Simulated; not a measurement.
# BiNaF6, r2SCAN: a self-consistent calculation at fixed positions

Program: an electronic-structure code (development build), plane waves with its own PAW datasets. The cell is a known structure type with other elements put in, at an estimated volume, with no exact symmetry. It was generated, and needn't be a real material.

## Input

Lengths are in Å, energies in eV and positions fractional. Keys for the starting density, mixing and convergence are left out.

```yaml
crystal:
  lattice:
    - [5.57110298, -0.05868025, 0.03461241]
    - [-2.83636981, 4.78043814, 0.06134127]
    - [0.06586712, -3.08346802, 5.04295562]
  atoms:
    - { symbol: Bi, position: [0.004557, 0.00787, 0.008225] }
    - { symbol: Na, position: [0.485303, 0.006565, 0.498806] }
    - { symbol: F, position: [0.391743, 0.21389, 0.243296] }
    - { symbol: F, position: [0.019812, 0.423259, 0.237637] }
    - { symbol: F, position: [0.812587, 0.835576, 0.240274] }
    - { symbol: F, position: [0.592511, 0.786907, 0.770417] }
    - { symbol: F, position: [0.968532, 0.575142, 0.76815] }
    - { symbol: F, position: [0.188307, 0.153465, 0.760361] }
kpoints:
  mp_grid: { grid: [4, 5, 4], shift: [0.5, 0.5, 0.0] }
magnetization:
  spin_polarized: false
scf:
  occupations: { method: fermi_dirac }
  lower_state_search: "off"
hamiltonian:
  pseudopotentials: { kind: paw }
  xc: r2scan
basis:
  ecutwfc: 500
```

## Result

- Free energy: -18758.9697 eV per cell, -2344.8712 eV per atom (its zero depends on the PAW datasets)
- Energy extrapolated to zero smearing: -18758.9697 eV per cell
- Valence electrons: 66
- k-points at the start of the run: 40
- Spin: not polarised

Electrons near each atom are the smooth valence density's integral over a sphere (radii in Å: Bi 1.40, Na 1.40, F 0.96). The spheres may overlap, only waves up to 11 Å⁻¹ are summed, and the values aren't ionic charges.

| Atom | Electrons |
|---|---|
| Bi 1 | 13.07 |
| Na 2 | 8.13 |
| F 3 | 6.71 |
| F 4 | 6.69 |
| F 5 | 6.70 |
| F 6 | 6.66 |
| F 7 | 6.68 |
| F 8 | 6.71 |

Long-wave Fourier components of the smooth valence density, as the integral over the cell of the density times exp(-iG·r), in electrons:

| h k l | d, Å | Re | Im |
|---|---|---|---|
| 0 0 1 | 5.093 | 6.59 | -0.67 |
| 1 -1 0 | 4.630 | 10.4 | -1.32 |
| 1 0 0 | 4.581 | 10.2 | -1.04 |
| 0 1 -1 | 4.492 | 10.1 | 0.65 |
| 0 1 0 | 4.094 | 15.6 | -0.60 |
| 1 -1 1 | 4.084 | 15.5 | 0.60 |
| 1 0 -1 | 3.990 | 15.4 | 1.63 |
| 1 0 1 | 3.020 | 16.8 | -0.06 |
| 1 -1 -1 | 3.009 | 16.0 | 2.07 |
| 0 1 -2 | 2.929 | 16.9 | 0.15 |
| 2 -1 0 | 2.785 | -0.64 | -0.10 |
| 1 -2 1 | 2.778 | 0.07 | 1.78 |
| 1 1 -1 | 2.727 | -0.57 | -0.73 |
| 0 1 1 | 2.609 | -5.98 | 0.32 |

This state isn't known to be the ground state.
